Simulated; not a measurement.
# Pb2Co2Br2O2, a composed functional: a self-consistent calculation at fixed positions

Program: an electronic-structure code (development build), plane waves with its own PAW datasets. The cell is a known structure type with other elements put in, then strained and with its atoms displaced. It was generated, and needn't be a real material.

## Input

Lengths are in Å, energies in eV and positions fractional. Keys for the starting density, mixing and convergence are left out.

```yaml
crystal:
  lattice:
    - [3.882945, 0.144285, -0.004123]
    - [0.144285, 3.663765, -0.041372]
    - [-0.011464, -0.115043, 10.433755]
  atoms:
    - { symbol: Pb, position: [0.220881, 0.231701, 0.890669] }
    - { symbol: Pb, position: [0.782782, 0.739846, 0.113641] }
    - { symbol: Co, position: [0.235561, 0.248527, 0.350609] }
    - { symbol: Co, position: [0.697308, 0.72567, 0.659153] }
    - { symbol: Br, position: [0.231406, 0.291143, 0.595898] }
    - { symbol: Br, position: [0.756848, 0.732675, 0.404034] }
    - { symbol: O, position: [0.755583, 0.29632, 0.013877] }
    - { symbol: O, position: [0.220171, 0.770536, 0.98578] }
kpoints:
  mp_grid: { grid: [3, 3, 1], shift: [0, 0, 0] }
magnetization:
  spin_polarized: false
scf:
  occupations: { method: methfessel_paxton, width: 0.0474 }
hamiltonian:
  pseudopotentials: { kind: paw }
  xc:
    exchange: hjs_pbesol
    correlation: pbesol
    exx: { coeff: 0.151, omega: 0.29 }
basis:
  ecutwfc: 420
```

## Result

The hybrid ran on the mesh above. Its free energy and density were then corrected to a 5×5×2 mesh, by adding the change that a PBEsol run showed between the two meshes.

- Free energy: -40362.5738 eV per cell, -5045.3217 eV per atom (its zero depends on the PAW datasets)
- Valence electrons: 88
- k-points at the start of the run: 5
- Spin: not polarised

Electrons near each atom are the smooth valence density's integral over a sphere (radii in Å: Pb 1.40, Co 1.39, Br 1.40, O 0.95). The spheres may overlap, only waves up to 11 Å⁻¹ are summed, and the values aren't ionic charges.

| Atom | Electrons |
|---|---|
| Pb 1 | 12.27 |
| Pb 2 | 12.33 |
| Co 3 | 16.18 |
| Co 4 | 16.15 |
| Br 5 | 6.13 |
| Br 6 | 6.10 |
| O 7 | 5.80 |
| O 8 | 5.79 |

Long-wave Fourier components of the smooth valence density, as its integral over the cell times exp(-iG·r), in electrons:

| h k l | d, Å | Re | Im |
|---|---|---|---|
| 0 0 1 | 10.432 | 2.42 | 0.31 |
| 0 0 2 | 5.216 | 7.27 | 0.61 |
| 1 0 0 | 3.874 | 2.03 | -0.62 |
| 0 1 0 | 3.655 | -3.68 | 0.16 |
| 1 0 -1 | 3.633 | 10.3 | 5.68 |
| 1 0 1 | 3.631 | -0.57 | -3.78 |
| 0 0 3 | 3.477 | 28.3 | -2.02 |
| 0 1 -1 | 3.474 | 9.56 | 1.79 |
| 0 1 1 | 3.426 | -6.24 | -0.33 |
| 1 0 -2 | 3.111 | -31.3 | -6.19 |
| 1 0 2 | 3.109 | 37.4 | 3.13 |
| 0 1 -2 | 3.025 | -31.8 | -5.43 |
| 0 1 2 | 2.963 | 31.1 | 2.17 |
| 1 1 0 | 2.766 | -32.5 | -8.83 |

This state isn't known to be the ground state.
